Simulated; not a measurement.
# Sr4Pd3In2, PBE: a self-consistent calculation at fixed positions

Program: an electronic-structure code (development build), plane waves with its own PAW datasets. The cell is a crystal's, with a point defect. It was generated, and needn't be a real material.

## Input

Lengths are in Å, energies in eV and positions fractional. Keys for the starting density, mixing and convergence are left out.

```yaml
crystal:
  lattice:
    - [-5.236058, -0.105094, 3.065092]
    - [5.27743, 9.8e-05, 3.136384]
    - [0.099381, 7.834866, 2.965383]
  atoms:
    - { symbol: Sr, position: [0.279576, 0.628105, 0.097704] }
    - { symbol: Sr, position: [0.781688, 0.418397, 0.874533] }
    - { symbol: Sr, position: [0.355655, 0.545945, 0.604564] }
    - { symbol: Sr, position: [0.163993, 0.997161, 0.403335] }
    - { symbol: Pd, position: [0.74057, 0.0829, 0.229747] }
    - { symbol: Pd, position: [0.287839, 0.970218, 0.760719] }
    - { symbol: Pd, position: [0.733707, 0.569436, 0.259494] }
    - { symbol: In, position: [0.003629, 0.987289, 0.986778] }
    - { symbol: In, position: [0.708695, 0.21331, 0.53139] }
kpoints:
  mp_grid: { grid: [4, 4, 3], shift: [0.5, 0.0, 0.0] }
magnetization:
  spin_polarized: false
scf:
  occupations: { method: fermi_dirac }
  lower_state_search: "off"
hamiltonian:
  pseudopotentials: { kind: paw }
  xc: pbe
basis:
  ecutwfc: 420
```

## Result

- Free energy: -46295.4405 eV per cell, -5143.9378 eV per atom (its zero depends on the PAW datasets)
- Energy extrapolated to zero smearing: -46295.3528 eV per cell
- Valence electrons: 120
- k-points at the start of the run: 24
- Spin: not polarised

Electrons near each atom are the smooth valence density's integral over a sphere (radii in Å: Sr 1.40, Pd 1.40, In 1.40). The spheres may overlap, only waves up to 11 Å⁻¹ are summed, and the values aren't ionic charges.

| Atom | Electrons |
|---|---|
| Sr 1 | 8.04 |
| Sr 2 | 8.06 |
| Sr 3 | 8.04 |
| Sr 4 | 8.03 |
| Pd 5 | 17.22 |
| Pd 6 | 17.48 |
| Pd 7 | 17.23 |
| In 8 | 11.67 |
| In 9 | 11.61 |

Long-wave Fourier components of the smooth valence density, as its integral over the cell times exp(-iG·r), in electrons:

| h k l | d, Å | Re | Im |
|---|---|---|---|
| 0 0 1 | 7.883 | 1.68 | -11.9 |
| 1 -1 0 | 5.256 | -9.82 | -15.0 |
| 0 1 0 | 5.115 | 16.5 | -3.89 |
| 1 0 0 | 5.091 | 1.10 | 13.9 |
| 0 1 1 | 5.055 | 4.96 | 17.0 |
| 1 0 1 | 4.970 | 47.4 | -5.22 |
| 1 -1 -1 | 4.414 | -5.89 | 9.36 |
| 1 -1 1 | 4.332 | 19.4 | -6.53 |
| 0 0 2 | 3.941 | -17.7 | -1.87 |
| 1 0 -1 | 3.810 | -19.9 | 1.47 |
| 0 1 -1 | 3.793 | 1.16 | 1.09 |
| 0 1 2 | 3.721 | -0.48 | 0.39 |
| 1 0 2 | 3.662 | 7.97 | -0.14 |
| 1 -1 -2 | 3.184 | -15.3 | 5.33 |

This state isn't known to be the ground state.
